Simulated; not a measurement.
# AsNi, a composed functional: a self-consistent calculation at fixed positions

Program: an electronic-structure code (development build), plane waves with its own PAW datasets. The cell is a known structure type with other elements put in, at an estimated volume. It was generated, and needn't be a real material.

## Input

Lengths are in Å, energies in eV and positions fractional. Keys for the starting density, mixing and convergence are left out.

```yaml
crystal:
  lattice:
    - [0.0, 2.934533, 2.934533]
    - [2.934533, 0.0, 2.934533]
    - [2.934533, 2.934533, 0.0]
  atoms:
    - { symbol: As, position: [0.25, 0.25, 0.25] }
    - { symbol: Ni, position: [0.0, 0.0, 0.0], spin: 2.0 }
kpoints:
  mp_grid: { grid: [5, 5, 5], shift: [0, 0, 0] }
magnetization:
  spin_polarized: true
scf:
  occupations: { method: fermi_dirac }
hamiltonian:
  pseudopotentials: { kind: paw }
  xc: { exchange: pbesol, correlation: pbesol, exx: { coeff: 0.388 } }
basis:
  ecutwfc: 420
```

## Result

- Free energy: -10650.7744 eV per cell, -5325.3872 eV per atom (its zero depends on the PAW datasets)
- Energy extrapolated to zero smearing: -10650.7724 eV per cell
- Valence electrons: 33
- k-points at the start of the run: 10
- Spin: collinear
- Total spin moment of the cell: about 1.4 μB

Electrons near each atom are the smooth valence density's integral over a sphere (radii in Å: As 1.40, Ni 1.38). The spheres may overlap, only waves up to 11 Å⁻¹ are summed, and the values aren't ionic charges. The spin moments are the program's own, from other spheres that don't overlap.

| Atom | Electrons | Spin moment, μB |
|---|---|---|
| As 1 | 14.01 | -0.21 |
| Ni 2 | 17.09 | 1.70 |

Long-wave Fourier components of the smooth valence density, as the integral over the cell of the density times exp(-iG·r), in electrons:

| h k l | d, Å | Re | Im |
|---|---|---|---|
| 0 0 1 | 3.389 | 14.1 | -10.8 |
| 0 1 0 | 3.389 | 14.1 | -10.8 |
| 1 0 0 | 3.389 | 14.1 | -10.8 |
| 1 1 1 | 3.389 | 14.1 | 10.8 |
| 0 1 1 | 2.934 | 3.43 | -0.04 |
| 1 0 1 | 2.934 | 3.43 | -0.04 |
| 1 1 0 | 2.934 | 3.42 | 0.04 |
| 1 2 1 | 2.075 | 18.2 | 0.00 |
| 2 1 1 | 2.075 | 18.1 | 0.00 |
| 0 1 -1 | 2.075 | 18.1 | 0.01 |
| 1 0 -1 | 2.075 | 18.1 | 0.01 |
| 1 1 2 | 2.075 | 18.1 | -0.01 |
| 1 -1 0 | 2.075 | 18.2 | 0.00 |
| 1 2 2 | 1.770 | 9.35 | -6.21 |

This state isn't known to be the ground state.
